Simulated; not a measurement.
# Ba2CaWO6, RPBE: a self-consistent calculation at fixed positions

Program: an electronic-structure code (development build), plane waves with its own PAW datasets. The cell is strained, with displaced atoms. It was generated, and needn't be a real material.

## Input

Lengths are in Å, energies in eV and positions fractional. Keys for the starting density, mixing and convergence are left out.

```yaml
crystal:
  lattice:
    - [-0.013332, 5.930569, -0.089791]
    - [5.775727, -0.013332, -0.042462]
    - [2.91124, 3.022146, -4.151475]
  atoms:
    - { symbol: Ba, position: [0.725955, 0.23349, 0.530593] }
    - { symbol: Ba, position: [0.271642, 0.780097, 0.477583] }
    - { symbol: Ca, position: [0.008925, 0.018539, 0.981338] }
    - { symbol: W, position: [0.466745, 0.488014, 0.032623] }
    - { symbol: O, position: [0.272655, 0.288921, 0.459073] }
    - { symbol: O, position: [0.7243, 0.728932, 0.551449] }
    - { symbol: O, position: [0.274981, 0.268457, 0.014086] }
    - { symbol: O, position: [0.270163, 0.737845, 0.977917] }
    - { symbol: O, position: [0.728183, 0.73786, 0.99513] }
    - { symbol: O, position: [0.778979, 0.303813, 0.974744] }
kpoints:
  mp_grid: { grid: [4, 4, 5], shift: [0.0, 0.0, 0.5] }
magnetization:
  spin_polarized: false
scf:
  occupations: { method: fermi_dirac }
  lower_state_search: "off"
hamiltonian:
  pseudopotentials: { kind: paw }
  xc: rpbe
basis:
  ecutwfc: 420
```

## Result

- Free energy: -27563.0574 eV per cell, -2756.3057 eV per atom (its zero depends on the PAW datasets)
- Energy extrapolated to zero smearing: -27563.0574 eV per cell
- Valence electrons: 80
- k-points at the start of the run: 42
- Spin: not polarised

Electrons near each atom are the smooth valence density's integral over a sphere (radii in Å: Ba 1.40, Ca 1.40, W 1.40, O 0.95). The spheres may overlap, only waves up to 11 Å⁻¹ are summed, and the values aren't ionic charges.

| Atom | Electrons |
|---|---|
| Ba 1 | 7.41 |
| Ba 2 | 7.41 |
| Ca 3 | 8.97 |
| W 4 | 14.06 |
| O 5 | 5.91 |
| O 6 | 5.74 |
| O 7 | 5.87 |
| O 8 | 5.80 |
| O 9 | 5.75 |
| O 10 | 5.70 |

Long-wave Fourier components of the smooth valence density, as the integral over the cell of the density times exp(-iG·r), in electrons:

| h k l | d, Å | Re | Im |
|---|---|---|---|
| 1 0 1 | 4.869 | -6.56 | 0.59 |
| 0 1 1 | 4.749 | -7.24 | 1.34 |
| 1 0 0 | 4.729 | -7.10 | -2.32 |
| 0 1 0 | 4.683 | -6.13 | -1.15 |
| 1 -1 0 | 4.147 | 16.2 | 2.19 |
| 1 1 1 | 4.127 | 16.4 | -0.66 |
| 0 0 1 | 4.084 | 16.4 | 0.80 |
| 2 0 1 | 2.964 | 10.9 | 3.21 |
| 1 1 2 | 2.950 | 10.9 | 0.73 |
| 1 -1 1 | 2.926 | 10.5 | -0.88 |
| 1 -1 -1 | 2.894 | 9.97 | 3.48 |
| 0 2 1 | 2.888 | 10.7 | -1.48 |
| 1 1 0 | 2.857 | 9.24 | -1.04 |
| 2 1 2 | 2.530 | 3.73 | -1.05 |

This state isn't known to be the ground state.
